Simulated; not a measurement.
# Se2CuSc, a composed functional: a self-consistent calculation at fixed positions

Program: an electronic-structure code (development build), plane waves with its own PAW datasets. The cell is a known structure type with other elements put in, then strained and with its atoms displaced. It was generated, and needn't be a real material.

## Input

Lengths are in Å, energies in eV and positions fractional. Keys for the starting density, mixing and convergence are left out.

```yaml
crystal:
  lattice:
    - [1.867087, 3.25661, 0.000611]
    - [-1.897389, 3.274105, 0.005609]
    - [-0.008164, 0.005865, 6.123021]
  atoms:
    - { symbol: Se, position: [0.348386, 0.335586, 0.773011] }
    - { symbol: Se, position: [0.67208, 0.655319, 0.278724] }
    - { symbol: Cu, position: [0.330445, 0.334317, 0.418494], spin: 1.0 }
    - { symbol: Sc, position: [0.967561, 0.007914, 0.996814] }
kpoints:
  mp_grid: { grid: [3, 3, 2], shift: [0, 0, 0] }
magnetization:
  spin_polarized: true
scf:
  occupations: { method: fermi_dirac }
hamiltonian:
  pseudopotentials: { kind: paw }
  xc:
    exchange: pbe
    correlation: pbe
    exx: { coeff: 0.44, omega: 0.145 }
basis:
  ecutwfc: 420
```

## Result

The hybrid ran on the mesh above. Its free energy and density were then corrected to a 6×6×3 mesh, by adding the change that a PBE run showed between the two meshes.

- Free energy: -19708.4372 eV per cell, -4927.1093 eV per atom (its zero depends on the PAW datasets)
- Valence electrons: 62
- k-points at the start of the run: 10
- Spin: collinear, with every site's spin moment under 0.01 μB

Electrons near each atom are the smooth valence density's integral over a sphere (radii in Å: Se 1.40, Cu 1.40, Sc 1.40). The spheres may overlap, only waves up to 11 Å⁻¹ are summed, and the values aren't ionic charges.

| Atom | Electrons |
|---|---|
| Se 1 | 15.50 |
| Se 2 | 15.43 |
| Cu 3 | 19.11 |
| Sc 4 | 9.52 |

Long-wave Fourier components of the smooth valence density, as the integral over the cell of the density times exp(-iG·r), in electrons:

| h k l | d, Å | Re | Im |
|---|---|---|---|
| 0 0 1 | 6.123 | -6.71 | -8.35 |
| 0 1 0 | 3.275 | -13.4 | -13.8 |
| 1 1 0 | 3.265 | -11.2 | 14.4 |
| 1 0 0 | 3.248 | -12.9 | -11.1 |
| 0 0 2 | 3.062 | -6.96 | 20.0 |
| 0 1 1 | 2.891 | 24.3 | 11.8 |
| 0 1 -1 | 2.884 | 0.93 | 3.44 |
| 1 1 1 | 2.883 | -0.29 | -2.38 |
| 1 1 -1 | 2.879 | 25.4 | -11.1 |
| 1 0 -1 | 2.871 | 0.28 | 6.91 |
| 1 0 1 | 2.868 | 23.4 | 11.6 |
| 0 1 2 | 2.240 | 19.1 | -13.6 |
| 1 1 2 | 2.236 | -0.45 | -1.79 |
| 0 1 -2 | 2.233 | 1.25 | 2.75 |

This state isn't known to be the ground state.
